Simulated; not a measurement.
# Eu4Pd4Sn4, PBE: a self-consistent calculation at fixed positions

Program: an electronic-structure code (development build), plane waves with its own PAW datasets. The cell is a slab in vacuum. It was generated, and needn't be a real material.

## Input

Lengths are in Å, energies in eV and positions fractional. Keys for the starting density, mixing and convergence are left out.

```yaml
crystal:
  lattice:
    - [6.452126, 0.0, 0.0]
    - [0.038575, -8.319337, 0.0]
    - [0.0, 0.0, 13.788116]
  atoms:
    - { symbol: Eu, position: [0.136622, 0.842344, 0.326579] }
    - { symbol: Eu, position: [0.58584, 0.285627, 0.092468] }
    - { symbol: Eu, position: [0.821961, 0.806122, 0.080006] }
    - { symbol: Eu, position: [0.358665, 0.3255, 0.329865] }
    - { symbol: Pd, position: [0.053284, 0.154504, 0.15334] }
    - { symbol: Pd, position: [0.559248, 0.977546, 0.24868] }
    - { symbol: Pd, position: [0.925285, 0.464185, 0.238316] }
    - { symbol: Pd, position: [0.388628, 0.688532, 0.161127] }
    - { symbol: Sn, position: [0.124916, 0.468696, 0.097192] }
    - { symbol: Sn, position: [0.626354, 0.63915, 0.323641] }
    - { symbol: Sn, position: [0.882696, 0.157905, 0.3206] }
    - { symbol: Sn, position: [0.363303, 0.992358, 0.113302] }
kpoints:
  mp_grid: { grid: [3, 2, 1], shift: [0.0, 0.5, 0.0] }
magnetization:
  spin_polarized: false
scf:
  occupations: { method: fermi_dirac }
  lower_state_search: "off"
hamiltonian:
  pseudopotentials: { kind: paw }
  xc: pbe
basis:
  ecutwfc: 420
```

## Result

- Free energy: -87029.4656 eV per cell, -7252.4555 eV per atom (its zero depends on the PAW datasets)
- Energy extrapolated to zero smearing: -87027.5990 eV per cell
- Valence electrons: 196
- k-points at the start of the run: 3
- Spin: not polarised

Electrons near each atom are the smooth valence density's integral over a sphere (radii in Å: Eu 1.40, Pd 1.40, Sn 1.40). The spheres may overlap, only waves up to 11 Å⁻¹ are summed, and the values aren't ionic charges.

| Atom | Electrons |
|---|---|
| Eu 1 | 14.69 |
| Eu 2 | 14.73 |
| Eu 3 | 14.66 |
| Eu 4 | 14.69 |
| Pd 5 | 17.37 |
| Pd 6 | 17.47 |
| Pd 7 | 17.41 |
| Pd 8 | 17.30 |
| Sn 9 | 12.45 |
| Sn 10 | 12.23 |
| Sn 11 | 12.32 |
| Sn 12 | 12.72 |

Long-wave Fourier components of the smooth valence density, as the integral over the cell of the density times exp(-iG·r), in electrons:

| h k l | d, Å | Re | Im |
|---|---|---|---|
| 0 0 1 | 13.788 | 43.0 | -152 |
| 0 1 0 | 8.319 | 5.77 | -3.92 |
| 0 1 1 | 7.123 | -0.98 | -5.38 |
| 0 1 -1 | 7.123 | 5.54 | 4.19 |
| 0 0 2 | 6.894 | -58.0 | -39.1 |
| 1 0 0 | 6.452 | -2.37 | -5.31 |
| 1 0 1 | 5.844 | -5.44 | -0.18 |
| 1 0 -1 | 5.844 | 4.07 | -3.70 |
| 0 1 2 | 5.308 | -3.40 | -2.11 |
| 0 1 -2 | 5.308 | -1.02 | 4.19 |
| 1 1 0 | 5.110 | -7.92 | -12.1 |
| 1 -1 0 | 5.087 | -6.85 | 11.5 |
| 1 1 1 | 4.792 | -29.2 | 6.67 |
| 1 1 -1 | 4.792 | 4.47 | -3.75 |

This state isn't known to be the ground state. Spin polarisation was switched off, and a magnetic state may lie much lower.
